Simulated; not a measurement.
# B2Si4, r2SCAN: a self-consistent calculation at fixed positions

Program: an electronic-structure code (development build), plane waves with its own PAW datasets. The cell is a known structure type with other elements put in, then strained and with its atoms displaced. It was generated, and needn't be a real material.

## Input

Lengths are in Å, energies in eV and positions fractional. Keys for the starting density, mixing and convergence are left out.

```yaml
crystal:
  lattice:
    - [1.614099, 2.811624, 0.00034]
    - [-1.722502, 2.87421, 0.006208]
    - [-0.015132, 0.009748, 8.465693]
  atoms:
    - { symbol: B, position: [0.334943, 0.342743, 0.257387] }
    - { symbol: B, position: [0.678055, 0.647487, 0.74169] }
    - { symbol: Si, position: [0.3336, 0.349299, 0.544751] }
    - { symbol: Si, position: [0.75731, 0.628845, 0.047607] }
    - { symbol: Si, position: [0.363122, 0.298776, 0.959015] }
    - { symbol: Si, position: [0.682514, 0.632176, 0.461901] }
kpoints:
  mp_grid: { grid: [6, 6, 2], shift: [0.0, 0.0, 0.5] }
magnetization:
  spin_polarized: false
scf:
  occupations: { method: fermi_dirac }
  lower_state_search: "off"
hamiltonian:
  pseudopotentials: { kind: paw }
  xc: r2scan
basis:
  ecutwfc: 500
```

## Result

- Free energy: -2857.1869 eV per cell, -476.1978 eV per atom (its zero depends on the PAW datasets)
- Energy extrapolated to zero smearing: -2857.1523 eV per cell
- Valence electrons: 22
- k-points at the start of the run: 36
- Spin: not polarised

Electrons near each atom are the smooth valence density's integral over a sphere (radii in Å: B 1.15, Si 1.40). The spheres may overlap, only waves up to 11 Å⁻¹ are summed, and the values aren't ionic charges.

| Atom | Electrons |
|---|---|
| B 1 | 2.31 |
| B 2 | 2.31 |
| Si 3 | 4.38 |
| Si 4 | 4.27 |
| Si 5 | 4.25 |
| Si 6 | 4.38 |

Long-wave Fourier components of the smooth valence density, as its integral over the cell times exp(-iG·r), in electrons:

| h k l | d, Å | Re | Im |
|---|---|---|---|
| 0 0 1 | 8.466 | -0.29 | 0.00 |
| 0 0 2 | 4.233 | 3.50 | -0.33 |
| 0 1 0 | 2.925 | -3.83 | -0.37 |
| 1 1 0 | 2.841 | -3.01 | 0.20 |
| 1 0 0 | 2.830 | -2.43 | 0.30 |
| 0 0 3 | 2.822 | 0.28 | 0.00 |
| 0 1 1 | 2.768 | -0.85 | -0.11 |
| 0 1 -1 | 2.761 | 1.48 | -0.19 |
| 1 1 1 | 2.696 | 0.91 | 0.21 |
| 1 1 -1 | 2.692 | -1.61 | 0.14 |
| 1 0 -1 | 2.685 | 1.50 | 0.19 |
| 1 0 1 | 2.682 | -0.88 | 0.04 |
| 0 1 2 | 2.411 | -0.06 | 0.01 |
| 0 1 -2 | 2.401 | -0.39 | -0.24 |

This state isn't known to be the ground state.
